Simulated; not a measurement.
# SbTi2, HSE06: a self-consistent calculation at fixed positions

Program: an electronic-structure code (development build), plane waves with its own PAW datasets. The cell is a known structure type with other elements put in, at an estimated volume. It was generated, and needn't be a real material.

## Input

Lengths are in Å, energies in eV and positions fractional. Keys for the starting density, mixing and convergence are left out.

```yaml
crystal:
  lattice:
    - [0.0, 2.981727, 2.981727]
    - [2.981727, 0.0, 2.981727]
    - [2.981727, 2.981727, 0.0]
  atoms:
    - { symbol: Sb, position: [0.0, 0.0, 0.0] }
    - { symbol: Ti, position: [0.25, 0.25, 0.25] }
    - { symbol: Ti, position: [0.75, 0.75, 0.75] }
kpoints:
  mp_grid: { grid: [3, 3, 3], shift: [0, 0, 0] }
magnetization:
  spin_polarized: false
scf:
  occupations: { method: cold, width: 0.0131 }
hamiltonian:
  pseudopotentials: { kind: paw }
  xc: hse06
basis:
  ecutwfc: 420
```

## Result

The hybrid ran on the mesh above. Its free energy and density were then corrected to a 5×5×5 mesh, by adding the change that a PBE run showed between the two meshes.

- Free energy: -11486.5121 eV per cell, -3828.8374 eV per atom (its zero depends on the PAW datasets)
- Valence electrons: 39
- k-points at the start of the run: 4
- Spin: not polarised

Electrons near each atom are the smooth valence density's integral over a sphere (radii in Å: Sb 1.40, Ti 1.40). The spheres may overlap, only waves up to 11 Å⁻¹ are summed, and the values aren't ionic charges.

| Atom | Electrons |
|---|---|
| Sb 1 | 13.89 |
| Ti 2 | 11.21 |
| Ti 3 | 11.21 |

Long-wave Fourier components of the smooth valence density, as its integral over the cell times exp(-iG·r), in electrons:

| h k l | d, Å | Re | Im |
|---|---|---|---|
| 0 0 1 | 3.443 | 9.89 | 0.00 |
| 0 1 0 | 3.443 | 9.89 | 0.00 |
| 1 0 0 | 3.443 | 9.89 | 0.00 |
| 1 1 1 | 3.443 | 9.89 | 0.00 |
| 0 1 1 | 2.982 | -5.61 | 0.00 |
| 1 0 1 | 2.982 | -5.61 | 0.00 |
| 1 1 0 | 2.982 | -5.61 | 0.00 |
| 0 1 -1 | 2.108 | 16.5 | 0.00 |
| 1 0 -1 | 2.108 | 16.5 | 0.00 |
| 1 1 2 | 2.108 | 16.5 | 0.00 |
| 1 2 1 | 2.108 | 16.5 | 0.00 |
| 1 -1 0 | 2.108 | 16.5 | 0.00 |
| 2 1 1 | 2.108 | 16.5 | 0.00 |
| 0 1 2 | 1.798 | 4.99 | 0.00 |

This state isn't known to be the ground state.
